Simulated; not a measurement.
# VLi2O2, a composed functional: a self-consistent calculation at fixed positions

Program: an electronic-structure code (development build), plane waves with its own PAW datasets. The cell is a known structure type with other elements put in, at an estimated volume. It was generated, and needn't be a real material.

## Input

Lengths are in Å, energies in eV and positions fractional. Keys for the starting density, mixing and convergence are left out.

```yaml
crystal:
  lattice:
    - [0.0, 2.987459, 0.0]
    - [3.755663, 0.0, 0.0]
    - [1.877832, 1.49373, -4.696587]
  atoms:
    - { symbol: V, position: [0.0, 0.0, 0.0], spin: 2.0 }
    - { symbol: Li, position: [0.265, 0.265, 0.47], spin: 0.0 }
    - { symbol: Li, position: [0.735, 0.735, 0.53], spin: 0.0 }
    - { symbol: O, position: [0.643, 0.143, 0.714], spin: 0.0 }
    - { symbol: O, position: [0.357, 0.857, 0.286], spin: 0.0 }
kpoints:
  mp_grid: { grid: [4, 3, 2], shift: [0, 0, 0] }
magnetization:
  spin_polarized: true
scf:
  occupations: { method: fermi_dirac }
hamiltonian:
  pseudopotentials: { kind: paw }
  xc:
    exchange: pbe
    correlation: pbe
    exx: [{ coeff: 0.166, omega: 0.917 }, { coeff: 0.113 }]
basis:
  ecutwfc: 420
```

## Result

The hybrid ran on the mesh above. Its free energy and density were then corrected to a 6×5×4 mesh, by adding the change that a PBE run showed between the two meshes.

- Free energy: -4459.9243 eV per cell, -891.9849 eV per atom (its zero depends on the PAW datasets)
- Valence electrons: 31
- k-points at the start of the run: 14
- Spin: collinear
- Total spin moment of the cell: about 2.8 μB

Electrons near each atom are the smooth valence density's integral over a sphere (radii in Å: V 1.40, Li 1.40, O 0.95). The spheres may overlap, only waves up to 11 Å⁻¹ are summed, and the values aren't ionic charges. The spin moments are the program's own, from other spheres that don't overlap.

| Atom | Electrons | Spin moment, μB |
|---|---|---|
| V 1 | 12.51 | 1.86 |
| Li 2 | 3.91 | 0.00 |
| Li 3 | 3.91 | 0.00 |
| O 4 | 5.77 | 0.02 |
| O 5 | 5.77 | 0.02 |

Long-wave Fourier components of the smooth valence density, as its integral over the cell times exp(-iG·r), in electrons:

| h k l | d, Å | Re | Im |
|---|---|---|---|
| 0 0 1 | 4.697 | 3.47 | 0.00 |
| 0 1 0 | 3.487 | 14.9 | 0.00 |
| 0 1 1 | 3.487 | 14.9 | 0.00 |
| 1 0 0 | 2.847 | 2.17 | 0.00 |
| 1 0 1 | 2.847 | 2.17 | 0.00 |
| 0 1 -1 | 2.405 | 0.96 | 0.00 |
| 0 1 2 | 2.405 | 1.05 | 0.00 |
| 0 0 2 | 2.348 | 3.39 | 0.00 |
| 1 1 1 | 2.338 | 2.73 | 0.00 |
| 1 -1 0 | 2.338 | 2.73 | 0.00 |
| 1 0 -1 | 2.161 | 13.3 | 0.00 |
| 1 0 2 | 2.161 | 13.3 | 0.00 |
| 1 1 0 | 2.093 | 4.45 | 0.00 |
| 1 1 2 | 2.093 | 4.59 | 0.00 |

This state isn't known to be the ground state.
